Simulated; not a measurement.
# Sm2Co9, PBE: a self-consistent calculation at fixed positions

Program: an electronic-structure code (development build), plane waves with its own PAW datasets. The cell is a crystal's, with a point defect. It was generated, and needn't be a real material.

## Input

Lengths are in Å, energies in eV and positions fractional. Keys for the starting density, mixing and convergence are left out.

```yaml
crystal:
  lattice:
    - [5.075805, 0.000948, -0.023182]
    - [-2.537081, 4.387035, 0.034543]
    - [-0.036742, 0.042006, 8.16649]
  atoms:
    - { symbol: Sm, position: [0.047922, 0.027939, 0.003382] }
    - { symbol: Sm, position: [0.040477, 0.010052, 0.505219] }
    - { symbol: Co, position: [0.376245, 0.737602, 0.987892] }
    - { symbol: Co, position: [0.326008, 0.610668, 0.516615] }
    - { symbol: Co, position: [0.675021, 0.353208, 0.013319] }
    - { symbol: Co, position: [0.76956, 0.380897, 0.517792] }
    - { symbol: Co, position: [0.440963, 0.96077, 0.257025] }
    - { symbol: Co, position: [0.507832, 0.450617, 0.214929] }
    - { symbol: Co, position: [0.525797, 0.549178, 0.754228] }
    - { symbol: Co, position: [0.047224, 0.593392, 0.254034] }
    - { symbol: Co, position: [0.98442, 0.574637, 0.742849] }
kpoints:
  mp_grid: { grid: [4, 4, 3], shift: [0.5, 0.0, 0.5] }
magnetization:
  spin_polarized: false
scf:
  occupations: { method: fermi_dirac }
  lower_state_search: "off"
hamiltonian:
  pseudopotentials: { kind: paw }
  xc: pbe
basis:
  ecutwfc: 420
```

## Result

- Free energy: -62610.1656 eV per cell, -5691.8332 eV per atom (its zero depends on the PAW datasets)
- Energy extrapolated to zero smearing: -62609.0929 eV per cell
- Valence electrons: 185
- k-points at the start of the run: 24
- Spin: not polarised

Electrons near each atom are the smooth valence density's integral over a sphere (radii in Å: Sm 1.40, Co 1.39). The spheres may overlap, only waves up to 11 Å⁻¹ are summed, and the values aren't ionic charges.

| Atom | Electrons |
|---|---|
| Sm 1 | 13.76 |
| Sm 2 | 13.76 |
| Co 3 | 16.58 |
| Co 4 | 16.69 |
| Co 5 | 16.90 |
| Co 6 | 16.72 |
| Co 7 | 17.12 |
| Co 8 | 16.89 |
| Co 9 | 16.63 |
| Co 10 | 17.17 |
| Co 11 | 16.84 |

Long-wave Fourier components of the smooth valence density, as its integral over the cell times exp(-iG·r), in electrons:

| h k l | d, Å | Re | Im |
|---|---|---|---|
| 0 0 1 | 8.166 | 2.21 | -12.3 |
| 1 0 0 | 4.394 | -13.9 | -7.16 |
| 1 -1 0 | 4.393 | -20.0 | -17.7 |
| 0 1 0 | 4.387 | -47.8 | 17.9 |
| 0 0 2 | 4.083 | 8.36 | -12.2 |
| 1 -1 -1 | 3.890 | 10.8 | -21.4 |
| 0 1 1 | 3.882 | 2.80 | -15.6 |
| 1 0 -1 | 3.874 | -5.01 | -11.6 |
| 1 0 1 | 3.865 | -26.3 | 14.0 |
| 0 1 -1 | 3.848 | 13.8 | 16.9 |
| 1 -1 1 | 3.848 | -3.94 | 8.55 |
| 1 -1 -2 | 3.010 | 8.67 | 17.5 |
| 0 1 2 | 3.005 | 16.5 | -5.73 |
| 1 0 -2 | 2.995 | 4.73 | 0.48 |

This state isn't known to be the ground state.
